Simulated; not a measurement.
# S6PdTa2, a composed functional: a self-consistent calculation at fixed positions

Program: an electronic-structure code (development build), plane waves with its own PAW datasets. The cell is strained, with displaced atoms. It was generated, and needn't be a real material.

## Input

Lengths are in Å, energies in eV and positions fractional. Keys for the starting density, mixing and convergence are left out.

```yaml
crystal:
  lattice:
    - [0.007296, 3.346324, -0.071683]
    - [5.956512, -1.660021, 0.045457]
    - [-1.60142, 1.866525, -9.208543]
  atoms:
    - { symbol: S, position: [0.030829, 0.772355, 0.759057] }
    - { symbol: S, position: [0.932693, 0.200247, 0.241823] }
    - { symbol: Pd, position: [0.040143, 0.013911, 0.00903] }
    - { symbol: S, position: [0.751295, 0.702075, 0.121362] }
    - { symbol: S, position: [0.227265, 0.326907, 0.858772] }
    - { symbol: Ta, position: [0.327927, 0.915982, 0.307564] }
    - { symbol: Ta, position: [0.708204, 0.095478, 0.715099] }
    - { symbol: S, position: [0.364271, 0.223127, 0.552826] }
    - { symbol: S, position: [0.661334, 0.76191, 0.456067] }
kpoints:
  mp_grid: { grid: [6, 3, 2], shift: [0.0, 0.5, 0.5] }
magnetization:
  spin_polarized: false
scf:
  occupations: { method: gaussian, width: 0.0611 }
  lower_state_search: "off"
hamiltonian:
  pseudopotentials: { kind: paw }
  xc: { exchange: b88, correlation: vwn5 }
basis:
  ecutwfc: 420
```

## Result

- Free energy: -32692.1059 eV per cell, -3632.4562 eV per atom (its zero depends on the PAW datasets)
- Energy extrapolated to zero smearing: -32692.1059 eV per cell
- Valence electrons: 80
- k-points at the start of the run: 18
- Spin: not polarised

Electrons near each atom are the smooth valence density's integral over a sphere (radii in Å: S 1.32, Pd 1.40, Ta 1.40). The spheres may overlap, only waves up to 11 Å⁻¹ are summed, and the values aren't ionic charges.

| Atom | Electrons |
|---|---|
| S 1 | 5.30 |
| S 2 | 5.52 |
| Pd 3 | 17.43 |
| S 4 | 5.45 |
| S 5 | 5.49 |
| Ta 6 | 11.23 |
| Ta 7 | 11.19 |
| S 8 | 5.50 |
| S 9 | 5.46 |

Long-wave Fourier components of the smooth valence density, as its integral over the cell times exp(-iG·r), in electrons:

| h k l | d, Å | Re | Im |
|---|---|---|---|
| 0 0 1 | 9.164 | 7.78 | 0.29 |
| 0 1 0 | 5.869 | 33.1 | -1.42 |
| 0 1 -1 | 5.387 | -3.05 | 0.83 |
| 0 1 1 | 4.592 | 16.5 | -3.39 |
| 0 0 2 | 4.582 | -2.88 | 0.12 |
| 0 1 -2 | 3.962 | 4.47 | 1.48 |
| 0 1 2 | 3.340 | -1.18 | 0.14 |
| 1 -1 1 | 3.207 | 11.9 | -0.97 |
| 1 0 0 | 3.181 | 9.11 | -1.48 |
| 1 0 1 | 3.174 | 12.2 | -1.35 |
| 1 -1 0 | 3.112 | 9.50 | -0.79 |
| 0 0 3 | 3.055 | 13.2 | -4.68 |
| 1 -1 2 | 2.949 | 22.8 | -6.83 |
| 0 2 -1 | 2.948 | 5.17 | -0.45 |

This state isn't known to be the ground state.
